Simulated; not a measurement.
# Au8Yb8Mg7, PBE: a self-consistent calculation at fixed positions

Program: an electronic-structure code (development build), plane waves with its own PAW datasets. The cell is a crystal's, with a point defect. It was generated, and needn't be a real material.

## Input

Lengths are in Å, energies in eV and positions fractional. Keys for the starting density, mixing and convergence are left out.

```yaml
crystal:
  lattice:
    - [7.184233, 4.2772, 0.091607]
    - [-7.071524, 4.086406, -0.117209]
    - [0.122252, -0.025374, 8.258489]
  atoms:
    - { symbol: Au, position: [0.778472, 0.481032, 0.362514] }
    - { symbol: Au, position: [0.276395, 0.987649, 0.379366] }
    - { symbol: Au, position: [0.499837, 0.228464, 0.865989] }
    - { symbol: Au, position: [0.960262, 0.737868, 0.868113] }
    - { symbol: Au, position: [0.00968, 0.235651, 0.09778] }
    - { symbol: Au, position: [0.532064, 0.764882, 0.095614] }
    - { symbol: Au, position: [0.726595, 0.978314, 0.624353] }
    - { symbol: Au, position: [0.259796, 0.504241, 0.63871] }
    - { symbol: Yb, position: [0.112728, 0.083953, 0.667899] }
    - { symbol: Yb, position: [0.644999, 0.610131, 0.662691] }
    - { symbol: Yb, position: [0.613726, 0.149367, 0.17338] }
    - { symbol: Yb, position: [0.124293, 0.650868, 0.167037] }
    - { symbol: Yb, position: [0.868307, 0.344298, 0.846596] }
    - { symbol: Yb, position: [0.416742, 0.859905, 0.827209] }
    - { symbol: Yb, position: [0.356839, 0.406031, 0.328788] }
    - { symbol: Yb, position: [0.820663, 0.877677, 0.297549] }
    - { symbol: Mg, position: [0.190871, 0.070719, 0.046493] }
    - { symbol: Mg, position: [0.575848, 0.205568, 0.563277] }
    - { symbol: Mg, position: [0.036127, 0.709375, 0.568714] }
    - { symbol: Mg, position: [0.966505, 0.329794, 0.421878] }
    - { symbol: Mg, position: [0.442312, 0.808886, 0.45837] }
    - { symbol: Mg, position: [0.313436, 0.430626, 0.919147] }
    - { symbol: Mg, position: [0.815285, 0.932428, 0.956058] }
kpoints:
  mp_grid: { grid: [3, 3, 2], shift: [0.5, 0.0, 0.5] }
magnetization:
  spin_polarized: false
scf:
  occupations: { method: fermi_dirac }
  lower_state_search: "off"
hamiltonian:
  pseudopotentials: { kind: paw }
  xc: pbe
basis:
  ecutwfc: 420
```

## Result

- Free energy: -229032.2198 eV per cell, -9957.9226 eV per atom (its zero depends on the PAW datasets)
- Energy extrapolated to zero smearing: -229031.7999 eV per cell
- Valence electrons: 414
- k-points at the start of the run: 9
- Spin: not polarised

Electrons near each atom are the smooth valence density's integral over a sphere (radii in Å: Au 1.40, Yb 1.40, Mg 1.40). The spheres may overlap, only waves up to 11 Å⁻¹ are summed, and the values aren't ionic charges.

| Atom | Electrons |
|---|---|
| Au 1 | 18.03 |
| Au 2 | 17.98 |
| Au 3 | 18.04 |
| Au 4 | 18.00 |
| Au 5 | 18.10 |
| Au 6 | 18.08 |
| Au 7 | 18.06 |
| Au 8 | 18.03 |
| Yb 9 | 22.10 |
| Yb 10 | 22.16 |
| Yb 11 | 22.14 |
| Yb 12 | 22.08 |
| Yb 13 | 22.15 |
| Yb 14 | 22.22 |
| Yb 15 | 22.06 |
| Yb 16 | 22.12 |
| Mg 17 | 9.22 |
| Mg 18 | 9.23 |
| Mg 19 | 9.22 |
| Mg 20 | 9.18 |
| Mg 21 | 9.32 |
| Mg 22 | 9.23 |
| Mg 23 | 9.57 |

Long-wave Fourier components of the smooth valence density, as its integral over the cell times exp(-iG·r), in electrons:

| h k l | d, Å | Re | Im |
|---|---|---|---|
| 0 0 1 | 8.256 | 1.04 | 8.00 |
| 1 0 0 | 7.298 | -5.22 | 8.66 |
| 0 1 0 | 7.128 | 13.1 | 3.60 |
| 1 -1 0 | 7.124 | -6.93 | 14.6 |
| 1 0 1 | 5.493 | 4.30 | -3.71 |
| 1 -1 1 | 5.474 | -25.6 | 19.4 |
| 0 1 -1 | 5.451 | 15.6 | -8.81 |
| 1 0 -1 | 5.443 | 11.0 | 4.74 |
| 0 1 1 | 5.341 | 8.52 | -6.84 |
| 1 -1 -1 | 5.316 | -32.4 | 1.97 |
| 1 1 0 | 4.181 | -10.6 | 7.96 |
| 2 -1 0 | 4.178 | 10.5 | -16.1 |
| 0 0 2 | 4.128 | -39.4 | 1.98 |
| 1 -2 0 | 4.082 | 12.4 | -11.0 |

This state isn't known to be the ground state.
